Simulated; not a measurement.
# La2V2AlC, BLYP: a self-consistent calculation at fixed positions

Program: an electronic-structure code (development build), plane waves with its own PAW datasets. The cell is a known structure type with other elements put in, at an estimated volume. It was generated, and needn't be a real material.

## Input

Lengths are in Å, energies in eV and positions fractional. Keys for the starting density, mixing and convergence are left out.

```yaml
crystal:
  lattice:
    - [-2.15554015, 3.15085755, 4.68344941]
    - [4.31108132, 0.0, 0.0]
    - [2.15554015, 3.15085755, -4.68344941]
  atoms:
    - { symbol: La, position: [0.18923, 0.68923, 0.81077] }
    - { symbol: La, position: [0.81077, 0.31077, 0.18923] }
    - { symbol: V, position: [0.29332, 0.0, 0.29332] }
    - { symbol: V, position: [0.70668, 0.0, 0.70668] }
    - { symbol: Al, position: [0.5, 0.5, 0.5] }
    - { symbol: C, position: [0.0, 0.0, 0.0] }
kpoints:
  mp_grid: { grid: [4, 5, 4], shift: [0.5, 0.0, 0.5] }
magnetization:
  spin_polarized: false
scf:
  occupations: { method: fermi_dirac }
  lower_state_search: "off"
hamiltonian:
  pseudopotentials: { kind: paw }
  xc: blyp
basis:
  ecutwfc: 420
```

## Result

- Free energy: -19167.9086 eV per cell, -3194.6514 eV per atom (its zero depends on the PAW datasets)
- Energy extrapolated to zero smearing: -19167.7845 eV per cell
- Valence electrons: 55
- k-points at the start of the run: 26
- Spin: not polarised

Electrons near each atom are the smooth valence density's integral over a sphere (radii in Å: La 1.40, V 1.40, Al 1.40, C 1.06). The spheres may overlap, only waves up to 11 Å⁻¹ are summed, and the values aren't ionic charges.

| Atom | Electrons |
|---|---|
| La 1 | 8.27 |
| La 2 | 8.27 |
| V 3 | 12.61 |
| V 4 | 12.61 |
| Al 5 | 2.38 |
| C 6 | 3.99 |

Long-wave Fourier components of the smooth valence density, as its integral over the cell times exp(-iG·r), in electrons:

| h k l | d, Å | Re | Im |
|---|---|---|---|
| 0 0 1 | 5.229 | 1.27 | 0.00 |
| 1 0 0 | 5.229 | 1.27 | 0.00 |
| 1 0 -1 | 4.683 | 16.3 | 0.00 |
| 0 1 0 | 3.916 | 17.2 | 0.00 |
| 1 -1 -1 | 3.916 | 17.2 | 0.00 |
| 1 -1 0 | 3.558 | -11.7 | 0.00 |
| 0 1 1 | 3.558 | -11.7 | 0.00 |
| 1 0 1 | 3.151 | -2.76 | 0.00 |
| 0 1 -1 | 2.833 | 3.70 | 0.00 |
| 1 1 0 | 2.833 | 3.70 | 0.00 |
| 1 -1 -2 | 2.833 | 3.70 | 0.00 |
| 2 -1 -1 | 2.833 | 3.70 | 0.00 |
| 1 0 -2 | 2.798 | -8.81 | 0.00 |
| 2 0 -1 | 2.798 | -8.81 | 0.00 |

This state isn't known to be the ground state.
